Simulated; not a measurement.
# SbCu2Se4Cd, r2SCAN with spin-orbit coupling: a self-consistent calculation at fixed positions

Program: an electronic-structure code (development build), plane waves with its own PAW datasets. The cell is a known structure type with other elements put in, at an estimated volume. It was generated, and needn't be a real material.

## Input

Lengths are in Å, energies in eV and positions fractional. Keys for the starting density, mixing and convergence are left out.

```yaml
crystal:
  lattice:
    - [0.0, 5.927735, 0.0]
    - [5.927735, 0.0, 0.0]
    - [2.963868, 2.963868, -5.699265]
  atoms:
    - { symbol: Sb, position: [0.5, 0.5, 0.0] }
    - { symbol: Cu, position: [0.25, 0.75, 0.5], spin: 1, spin_axis: [0.41894, 0.41894, -0.80559] }
    - { symbol: Cu, position: [0.75, 0.25, 0.5], spin: 1, spin_axis: [0.41894, 0.41894, -0.80559] }
    - { symbol: Se, position: [0.4042, 0.4042, 0.7326] }
    - { symbol: Se, position: [0.5958, 0.1368, 0.2674] }
    - { symbol: Se, position: [0.8632, 0.8632, 0.7326] }
    - { symbol: Se, position: [0.1368, 0.5958, 0.2674] }
    - { symbol: Cd, position: [0.0, 0.0, 0.0] }
kpoints:
  mp_grid: { grid: [4, 4, 3], shift: [0.5, 0.5, 0.5] }
magnetization:
  noncollinear: true
  spin_orbit: true
scf:
  occupations: { method: fermi_dirac }
hamiltonian:
  pseudopotentials: { kind: paw_fr }
  xc: r2scan
basis:
  ecutwfc: 500
```

## Result

- Free energy: -49908.2527 eV per cell, -6238.5316 eV per atom (its zero depends on the PAW datasets)
- Energy extrapolated to zero smearing: -49908.2141 eV per cell
- Valence electrons: 137
- k-points at the start of the run: 26
- Spin: spinor wavefunctions, with every site's spin moment under 0.01 μB

Electrons near each atom are the smooth valence density's integral over a sphere (radii in Å: Sb 1.40, Cu 1.40, Se 1.40, Cd 1.40). The spheres may overlap, only waves up to 11 Å⁻¹ are summed, and the values aren't ionic charges.

| Atom | Electrons |
|---|---|
| Sb 1 | 13.31 |
| Cu 2 | 18.49 |
| Cu 3 | 18.49 |
| Se 4 | 15.17 |
| Se 5 | 15.17 |
| Se 6 | 15.17 |
| Se 7 | 15.17 |
| Cd 8 | 18.61 |

Long-wave Fourier components of the smooth valence density, as its integral over the cell times exp(-iG·r), in electrons:

| h k l | d, Å | Re | Im |
|---|---|---|---|
| 0 0 1 | 5.699 | -11.1 | 0.00 |
| 0 1 1 | 5.259 | 0.33 | 0.00 |
| 1 0 1 | 5.259 | 0.33 | 0.00 |
| 0 1 0 | 5.259 | 0.33 | 0.00 |
| 1 0 0 | 5.259 | 0.33 | 0.00 |
| 1 -1 0 | 4.191 | -5.10 | 0.00 |
| 1 1 1 | 4.191 | -5.09 | 0.00 |
| 1 1 2 | 3.377 | 54.6 | -45.8 |
| 1 -1 1 | 3.377 | 54.6 | 45.8 |
| 1 -1 -1 | 3.377 | 54.6 | -45.8 |
| 1 1 0 | 3.377 | 54.6 | 45.8 |
| 0 1 2 | 3.199 | 9.53 | 0.00 |
| 1 0 2 | 3.199 | 9.53 | 0.00 |
| 0 1 -1 | 3.199 | 9.53 | 0.00 |

This state isn't known to be the ground state.
